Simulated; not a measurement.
# Se4Cl4Hg6, a composed functional: a self-consistent calculation at fixed positions

Program: an electronic-structure code (development build), plane waves with its own PAW datasets. The cell is strained, with displaced atoms. It was generated, and needn't be a real material.

## Input

Lengths are in Å, energies in eV and positions fractional. Keys for the starting density, mixing and convergence are left out.

```yaml
crystal:
  lattice:
    - [-4.610335, 4.668933, 4.777811]
    - [4.528199, -4.529037, 4.555779]
    - [4.468853, 4.387555, -4.637915]
  atoms:
    - { symbol: Se, position: [0.561712, 0.536499, 0.561963] }
    - { symbol: Se, position: [0.478626, 0.966709, 0.935992] }
    - { symbol: Se, position: [0.943687, 0.527601, 0.009438] }
    - { symbol: Se, position: [0.995937, 0.953116, 0.517136] }
    - { symbol: Cl, position: [0.030529, 0.058496, 0.009332] }
    - { symbol: Cl, position: [0.479448, 0.95913, 0.479616] }
    - { symbol: Cl, position: [0.489606, 0.507631, 0.00662] }
    - { symbol: Cl, position: [0.022605, 0.513678, 0.520972] }
    - { symbol: Hg, position: [0.223384, 0.523747, 0.277139] }
    - { symbol: Hg, position: [0.714484, 0.966743, 0.184868] }
    - { symbol: Hg, position: [0.284106, 0.258786, 0.547578] }
    - { symbol: Hg, position: [0.170067, 0.744511, 0.937131] }
    - { symbol: Hg, position: [0.532568, 0.285774, 0.211472] }
    - { symbol: Hg, position: [0.938578, 0.211161, 0.76581] }
kpoints:
  mp_grid: { grid: [3, 3, 3], shift: [0.5, 0.0, 0.0] }
magnetization:
  spin_polarized: false
scf:
  occupations: { method: cold, width: 0.2091 }
  lower_state_search: "off"
hamiltonian:
  pseudopotentials: { kind: paw }
  xc:
    exchange: { pbe: { weight: 1.0, kappa: 0.876, mu: 0.1111 } }
    correlation: lda
basis:
  ecutwfc: 420
```

## Result

- Free energy: -108448.9525 eV per cell, -7746.3538 eV per atom (its zero depends on the PAW datasets)
- Energy extrapolated to zero smearing: -108448.9525 eV per cell
- Valence electrons: 212
- k-points at the start of the run: 14
- Spin: not polarised

Electrons near each atom are the smooth valence density's integral over a sphere (radii in Å: Se 1.40, Cl 1.28, Hg 1.40). The spheres may overlap, only waves up to 11 Å⁻¹ are summed, and the values aren't ionic charges.

| Atom | Electrons |
|---|---|
| Se 1 | 14.91 |
| Se 2 | 15.36 |
| Se 3 | 15.08 |
| Se 4 | 14.87 |
| Cl 5 | 6.21 |
| Cl 6 | 6.17 |
| Cl 7 | 6.19 |
| Cl 8 | 6.19 |
| Hg 9 | 18.51 |
| Hg 10 | 18.70 |
| Hg 11 | 18.53 |
| Hg 12 | 18.61 |
| Hg 13 | 18.56 |
| Hg 14 | 18.60 |

Long-wave Fourier components of the smooth valence density, as its integral over the cell times exp(-iG·r), in electrons:

| h k l | d, Å | Re | Im |
|---|---|---|---|
| 1 0 0 | 6.596 | 3.00 | -17.2 |
| 1 0 -1 | 6.531 | -0.21 | -16.2 |
| 1 -1 0 | 6.480 | -5.03 | 14.2 |
| 0 1 0 | 6.420 | -2.37 | -15.0 |
| 0 1 -1 | 6.401 | 5.42 | 12.7 |
| 0 0 1 | 6.283 | 9.35 | -9.98 |
| 1 1 -1 | 4.665 | -55.5 | -7.63 |
| 1 -1 1 | 4.525 | -52.8 | 0.55 |
| 1 -1 -1 | 4.496 | -57.4 | -5.45 |
| 2 0 -1 | 3.848 | 27.6 | -26.7 |
| 2 -1 0 | 3.798 | -17.3 | 19.8 |
| 2 -1 -1 | 3.777 | -15.3 | 23.8 |
| 1 1 0 | 3.761 | 4.46 | 28.0 |
| 1 1 -2 | 3.729 | -22.6 | -26.6 |

This state isn't known to be the ground state.
